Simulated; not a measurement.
# Pr2Cs2Cd2Se6, PBE: a self-consistent calculation at fixed positions

Program: an electronic-structure code (development build), plane waves with its own PAW datasets. The cell is strained, with displaced atoms. It was generated, and needn't be a real material.

## Input

Lengths are in Å, energies in eV and positions fractional. Keys for the starting density, mixing and convergence are left out.

```yaml
crystal:
  lattice:
    - [4.416301, 0.065193, 0.026069]
    - [2.090302, -7.884293, 0.075229]
    - [-0.067919, 0.089641, -11.26632]
  atoms:
    - { symbol: Pr, position: [0.945151, 0.991083, 0.962653] }
    - { symbol: Pr, position: [0.973535, 0.017983, 0.492133] }
    - { symbol: Cs, position: [0.843605, 0.478422, 0.711205] }
    - { symbol: Cs, position: [0.404994, 0.425655, 0.24533] }
    - { symbol: Cd, position: [0.555444, 0.073203, 0.769647] }
    - { symbol: Cd, position: [0.519786, 0.956155, 0.240207] }
    - { symbol: Se, position: [0.081724, 0.835258, 0.755586] }
    - { symbol: Se, position: [0.007315, 0.112775, 0.265646] }
    - { symbol: Se, position: [0.363953, 0.263149, 0.932462] }
    - { symbol: Se, position: [0.537677, 0.766639, 0.444839] }
    - { symbol: Se, position: [0.608321, 0.707723, 0.02049] }
    - { symbol: Se, position: [0.383317, 0.228861, 0.560626] }
kpoints:
  mp_grid: { grid: [4, 3, 2], shift: [0.0, 0.5, 0.5] }
magnetization:
  spin_polarized: false
scf:
  occupations: { method: fermi_dirac }
  lower_state_search: "off"
hamiltonian:
  pseudopotentials: { kind: paw }
  xc: pbe
basis:
  ecutwfc: 420
```

## Result

- Free energy: -74545.4714 eV per cell, -6212.1226 eV per atom (its zero depends on the PAW datasets)
- Energy extrapolated to zero smearing: -74544.9543 eV per cell
- Valence electrons: 180
- k-points at the start of the run: 12
- Spin: not polarised

Electrons near each atom are the smooth valence density's integral over a sphere (radii in Å: Pr 1.40, Cs 1.40, Cd 1.40, Se 1.40). The spheres may overlap, only waves up to 11 Å⁻¹ are summed, and the values aren't ionic charges.

| Atom | Electrons |
|---|---|
| Pr 1 | 10.46 |
| Pr 2 | 10.45 |
| Cs 3 | 6.71 |
| Cs 4 | 6.71 |
| Cd 5 | 18.94 |
| Cd 6 | 18.80 |
| Se 7 | 15.07 |
| Se 8 | 15.29 |
| Se 9 | 15.08 |
| Se 10 | 15.00 |
| Se 11 | 14.84 |
| Se 12 | 15.13 |

Long-wave Fourier components of the smooth valence density, as its integral over the cell times exp(-iG·r), in electrons:

| h k l | d, Å | Re | Im |
|---|---|---|---|
| 0 0 1 | 11.265 | 1.10 | 6.85 |
| 0 1 0 | 7.913 | 60.4 | -5.31 |
| 0 1 -1 | 6.525 | -11.4 | 6.32 |
| 0 1 1 | 6.427 | 1.94 | -0.13 |
| 0 0 2 | 5.632 | -11.3 | 14.4 |
| 0 1 -2 | 4.624 | -21.2 | -4.90 |
| 0 1 2 | 4.554 | -24.8 | 18.1 |
| 1 0 0 | 4.285 | -33.6 | -1.35 |
| 1 1 0 | 4.220 | -19.1 | 3.77 |
| 1 0 -1 | 4.016 | -6.36 | -0.37 |
| 1 0 1 | 3.995 | 2.61 | 10.8 |
| 1 1 -1 | 3.973 | 30.4 | 8.06 |
| 0 2 0 | 3.957 | -7.38 | -6.63 |
| 1 1 1 | 3.931 | -36.7 | 4.75 |

This state isn't known to be the ground state.
